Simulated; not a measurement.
# Ba2S4Rb4, r2SCAN: a self-consistent calculation at fixed positions

Program: an electronic-structure code (development build), plane waves with its own PAW datasets. The cell is a known structure type with other elements put in, at an estimated volume. It was generated, and needn't be a real material.

## Input

Lengths are in Å, energies in eV and positions fractional. Keys for the starting density, mixing and convergence are left out.

```yaml
crystal:
  lattice:
    - [0.0, 0.0, 6.706683]
    - [7.9353, 0.0, 0.0]
    - [3.96765, 7.204927, -3.353341]
  atoms:
    - { symbol: Ba, position: [0.25, 0.0, 0.0] }
    - { symbol: Ba, position: [0.75, 0.0, 0.0] }
    - { symbol: S, position: [0.9047, 0.2732, 0.8094] }
    - { symbol: S, position: [0.0953, 0.7268, 0.1906] }
    - { symbol: S, position: [0.5953, 0.0826, 0.1906] }
    - { symbol: S, position: [0.4047, 0.9174, 0.8094] }
    - { symbol: Rb, position: [0.1504, 0.1924, 0.3008] }
    - { symbol: Rb, position: [0.8496, 0.8076, 0.6992] }
    - { symbol: Rb, position: [0.3496, 0.4932, 0.6992] }
    - { symbol: Rb, position: [0.6504, 0.5068, 0.3008] }
kpoints:
  mp_grid: { grid: [3, 3, 3], shift: [0.0, 0.0, 0.5] }
magnetization:
  spin_polarized: false
scf:
  occupations: { method: fermi_dirac }
  lower_state_search: "off"
hamiltonian:
  pseudopotentials: { kind: paw }
  xc: r2scan
total_charge: 2
basis:
  ecutwfc: 500
```

## Result

- Free energy: -28681.7996 eV per cell, -2868.1800 eV per atom (its zero depends on the PAW datasets)
- Energy extrapolated to zero smearing: -28681.6743 eV per cell
- Valence electrons: 78
- k-points at the start of the run: 8
- Spin: not polarised

Electrons near each atom are the smooth valence density's integral over a sphere (radii in Å: Ba 1.40, S 1.32, Rb 1.40). The spheres may overlap, only waves up to 11 Å⁻¹ are summed, and the values aren't ionic charges.

| Atom | Electrons |
|---|---|
| Ba 1 | 7.70 |
| Ba 2 | 7.70 |
| S 3 | 5.34 |
| S 4 | 5.34 |
| S 5 | 5.34 |
| S 6 | 5.34 |
| Rb 7 | 7.42 |
| Rb 8 | 7.42 |
| Rb 9 | 7.42 |
| Rb 10 | 7.42 |

Long-wave Fourier components of the smooth valence density, as its integral over the cell times exp(-iG·r), in electrons:

| h k l | d, Å | Re | Im |
|---|---|---|---|
| 0 0 1 | 7.205 | 14.5 | 0.00 |
| 0 1 0 | 6.951 | 13.9 | 0.00 |
| 0 1 1 | 6.951 | 13.9 | 0.00 |
| 1 1 -1 | 4.175 | 4.44 | 0.00 |
| 1 -1 0 | 4.175 | 4.44 | 0.00 |
| 1 -1 -2 | 4.175 | -4.44 | 0.00 |
| 1 1 1 | 4.175 | -4.44 | 0.00 |
| 0 1 2 | 4.109 | 21.0 | 0.00 |
| 0 1 -1 | 4.109 | 21.0 | 0.00 |
| 0 2 1 | 3.968 | -7.99 | 0.00 |
| 0 0 2 | 3.603 | -17.4 | 0.00 |
| 0 2 0 | 3.475 | 8.13 | 0.00 |
| 0 2 2 | 3.475 | 8.13 | 0.00 |
| 2 0 -1 | 3.353 | 23.4 | 0.00 |

This state isn't known to be the ground state.
